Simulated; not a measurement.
# SnNi3, a composed functional: a self-consistent calculation at fixed positions

Program: an electronic-structure code (development build), plane waves with its own PAW datasets. The cell is a known structure type with other elements put in, then strained and with its atoms displaced. It was generated, and needn't be a real material.

## Input

Lengths are in Å, energies in eV and positions fractional. Keys for the starting density, mixing and convergence are left out.

```yaml
crystal:
  lattice:
    - [-0.057145, 2.862773, 2.927552]
    - [2.859546, -0.018543, 2.88895]
    - [2.956754, 2.921379, -0.115751]
  atoms:
    - { symbol: Sn, position: [0.48477, 0.569535, 0.484446] }
    - { symbol: Ni, position: [0.288651, 0.269941, 0.222715] }
    - { symbol: Ni, position: [0.76866, 0.737183, 0.77192] }
    - { symbol: Ni, position: [0.049985, 0.988915, 0.004798] }
kpoints:
  mp_grid: { grid: [3, 3, 3], shift: [0, 0, 0] }
magnetization:
  spin_polarized: false
scf:
  occupations: { method: fermi_dirac }
hamiltonian:
  pseudopotentials: { kind: paw }
  xc: { preset: r2scan0, exx: 0.286 }
basis:
  ecutwfc: 500
```

## Result

The hybrid ran on the mesh above. Its free energy and density were then corrected to a 5×5×5 mesh, by adding the change that an r2SCAN run showed between the two meshes.

- Free energy: -23563.7559 eV per cell, -5890.9390 eV per atom (its zero depends on the PAW datasets)
- Valence electrons: 68
- k-points at the start of the run: 14
- Spin: not polarised

Electrons near each atom are the smooth valence density's integral over a sphere (radii in Å: Sn 1.40, Ni 1.38). The spheres may overlap, only waves up to 11 Å⁻¹ are summed, and the values aren't ionic charges.

| Atom | Electrons |
|---|---|
| Sn 1 | 12.62 |
| Ni 2 | 18.02 |
| Ni 3 | 17.99 |
| Ni 4 | 17.88 |

Long-wave Fourier components of the smooth valence density, as its integral over the cell times exp(-iG·r), in electrons:

| h k l | d, Å | Re | Im |
|---|---|---|---|
| 0 0 1 | 3.492 | 10.0 | -1.27 |
| 1 0 0 | 3.400 | 3.02 | -5.03 |
| 0 1 0 | 3.343 | 3.35 | 4.84 |
| 1 1 1 | 3.315 | 5.57 | -1.83 |
| 1 1 0 | 2.962 | -5.56 | -0.60 |
| 0 1 1 | 2.933 | -6.04 | -2.00 |
| 1 0 1 | 2.900 | -6.10 | 1.35 |
| 1 0 -1 | 2.141 | 37.8 | -7.41 |
| 0 1 -1 | 2.100 | 36.9 | -2.54 |
| 1 1 2 | 2.076 | 37.0 | -7.68 |
| 1 -1 0 | 2.050 | 35.9 | -4.70 |
| 2 1 1 | 2.046 | 34.3 | -14.4 |
| 1 2 1 | 2.032 | 35.4 | -9.90 |
| 1 1 -1 | 1.823 | -0.62 | 1.22 |

This state isn't known to be the ground state.
